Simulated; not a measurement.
# Co2O2, PBE +U: a self-consistent calculation at fixed positions

Program: an electronic-structure code (development build), plane waves with its own PAW datasets. The cell is a known structure type with other elements put in, at an estimated volume. It was generated, and needn't be a real material.

## Input

Lengths are in Å, energies in eV and positions fractional. Keys for the starting density, mixing and convergence are left out.

```yaml
crystal:
  lattice:
    - [4.34103665, 2.17051832, 2.17051832]
    - [2.17051832, 4.34103665, 2.17051832]
    - [2.17051832, 2.17051832, 4.34103665]
  atoms:
    - { symbol: Co, position: [0.0, 0.0, 0.0], spin: 3.0 }
    - { symbol: Co, position: [0.5, 0.5, 0.5], spin: -3.0 }
    - { symbol: O, position: [0.25, 0.25, 0.25] }
    - { symbol: O, position: [0.75, 0.75, 0.75] }
kpoints:
  mp_grid: { grid: [7, 7, 7], shift: [0.5, 0.5, 0.5] }
magnetization:
  spin_polarized: true
scf:
  occupations: { method: fermi_dirac, width: 0.0699 }
hamiltonian:
  pseudopotentials: { kind: paw }
  xc: pbe
  hubbard:
    projectors: all-electron-ortho-atomic
    sites: [{ species: Co, l: d, u_eff: 4.81 }]
basis:
  ecutwfc: 420
```

## Result

- Free energy: -11382.5452 eV per cell, -2845.6363 eV per atom (its zero depends on the PAW datasets)
- Energy extrapolated to zero smearing: -11382.5452 eV per cell
- Valence electrons: 46
- k-points at the start of the run: 44
- Spin: collinear
- Total spin moment of the cell: about 0.0 μB

Electrons near each atom are the smooth valence density's integral over a sphere (radii in Å: Co 1.39, O 0.95). The spheres may overlap, only waves up to 11 Å⁻¹ are summed, and the values aren't ionic charges. The spin moments are the program's own, from other spheres that don't overlap.

| Atom | Electrons | Spin moment, μB |
|---|---|---|
| Co 1 | 16.27 | 2.60 |
| Co 2 | 16.27 | -2.60 |
| O 3 | 5.74 | 0.00 |
| O 4 | 5.74 | 0.00 |

Long-wave Fourier components of the smooth valence density, as its integral over the cell times exp(-iG·r), in electrons:

| h k l | d, Å | Re | Im |
|---|---|---|---|
| 0 1 1 | 2.506 | 14.7 | 0.00 |
| 1 0 1 | 2.506 | 14.7 | 0.00 |
| 1 1 0 | 2.506 | 14.7 | 0.00 |
| 2 2 2 | 2.506 | 14.8 | 0.00 |
| 1 2 1 | 2.171 | 27.1 | 0.00 |
| 2 1 1 | 2.171 | 27.1 | 0.00 |
| 1 1 2 | 2.171 | 27.1 | 0.00 |
| 1 -1 0 | 1.535 | 18.3 | 0.00 |
| 0 1 -1 | 1.535 | 18.3 | 0.00 |
| 1 0 -1 | 1.535 | 18.3 | 0.00 |
| 3 3 2 | 1.535 | 18.6 | 0.00 |
| 2 3 3 | 1.535 | 18.6 | 0.00 |
| 3 2 3 | 1.535 | 18.6 | 0.00 |
| 0 2 0 | 1.309 | 9.12 | 0.00 |

This state isn't known to be the ground state.
